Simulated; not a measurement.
# SnTl2As2Ge6, r2SCAN: a self-consistent calculation at fixed positions

Program: an electronic-structure code (development build), plane waves with its own PAW datasets. The cell is a known structure type with other elements put in, at an estimated volume. It was generated, and needn't be a real material.

## Input

Lengths are in Å, energies in eV and positions fractional. Keys for the starting density, mixing and convergence are left out.

```yaml
crystal:
  lattice:
    - [6.532563, 0.0, 0.0]
    - [-3.266281, 5.657366, 0.0]
    - [0.0, 0.0, 7.00588]
  atoms:
    - { symbol: Sn, position: [0.0, 0.0, 0.0] }
    - { symbol: Tl, position: [0.33333, 0.66667, 0.3823] }
    - { symbol: Tl, position: [0.66667, 0.33333, 0.6177] }
    - { symbol: As, position: [0.33333, 0.66667, 0.9266] }
    - { symbol: As, position: [0.66667, 0.33333, 0.0734] }
    - { symbol: Ge, position: [0.2051, 0.3346, 0.7684] }
    - { symbol: Ge, position: [0.6654, 0.8705, 0.7684] }
    - { symbol: Ge, position: [0.1295, 0.7949, 0.7684] }
    - { symbol: Ge, position: [0.7949, 0.6654, 0.2316] }
    - { symbol: Ge, position: [0.3346, 0.1295, 0.2316] }
    - { symbol: Ge, position: [0.8705, 0.2051, 0.2316] }
kpoints:
  mp_grid: { grid: [3, 3, 3], shift: [0.0, 0.0, 0.0] }
magnetization:
  spin_polarized: false
scf:
  occupations: { method: fermi_dirac }
  lower_state_search: "off"
hamiltonian:
  pseudopotentials: { kind: paw }
  xc: r2scan
basis:
  ecutwfc: 500
```

## Result

- Free energy: -64493.0807 eV per cell, -5863.0073 eV per atom (its zero depends on the PAW datasets)
- Energy extrapolated to zero smearing: -64492.9617 eV per cell
- Valence electrons: 154
- k-points at the start of the run: 8
- Spin: not polarised

Electrons near each atom are the smooth valence density's integral over a sphere (radii in Å: Sn 1.40, Tl 1.40, As 1.40, Ge 1.40). The spheres may overlap, only waves up to 11 Å⁻¹ are summed, and the values aren't ionic charges.

| Atom | Electrons |
|---|---|
| Sn 1 | 12.84 |
| Tl 2 | 11.23 |
| Tl 3 | 11.23 |
| As 4 | 14.70 |
| As 5 | 14.70 |
| Ge 6 | 13.06 |
| Ge 7 | 13.06 |
| Ge 8 | 13.06 |
| Ge 9 | 13.06 |
| Ge 10 | 13.06 |
| Ge 11 | 13.06 |

Long-wave Fourier components of the smooth valence density, as its integral over the cell times exp(-iG·r), in electrons:

| h k l | d, Å | Re | Im |
|---|---|---|---|
| 0 0 1 | 7.006 | 29.0 | 0.00 |
| 0 1 0 | 5.657 | -0.77 | 0.00 |
| 1 -1 0 | 5.657 | -0.77 | 0.00 |
| 1 0 0 | 5.657 | -0.77 | 0.00 |
| 0 1 1 | 4.402 | -9.50 | 0.00 |
| 0 1 -1 | 4.402 | 25.0 | 0.00 |
| 1 -1 1 | 4.402 | -9.50 | 0.00 |
| 1 -1 -1 | 4.402 | 25.0 | 0.00 |
| 1 0 1 | 4.402 | 25.0 | 0.00 |
| 1 0 -1 | 4.402 | -9.50 | 0.00 |
| 0 0 2 | 3.503 | -36.8 | 0.00 |
| 1 1 0 | 3.266 | 23.8 | 0.00 |
| 1 -2 0 | 3.266 | 23.8 | 0.00 |
| 2 -1 0 | 3.266 | 23.8 | 0.00 |

This state isn't known to be the ground state.
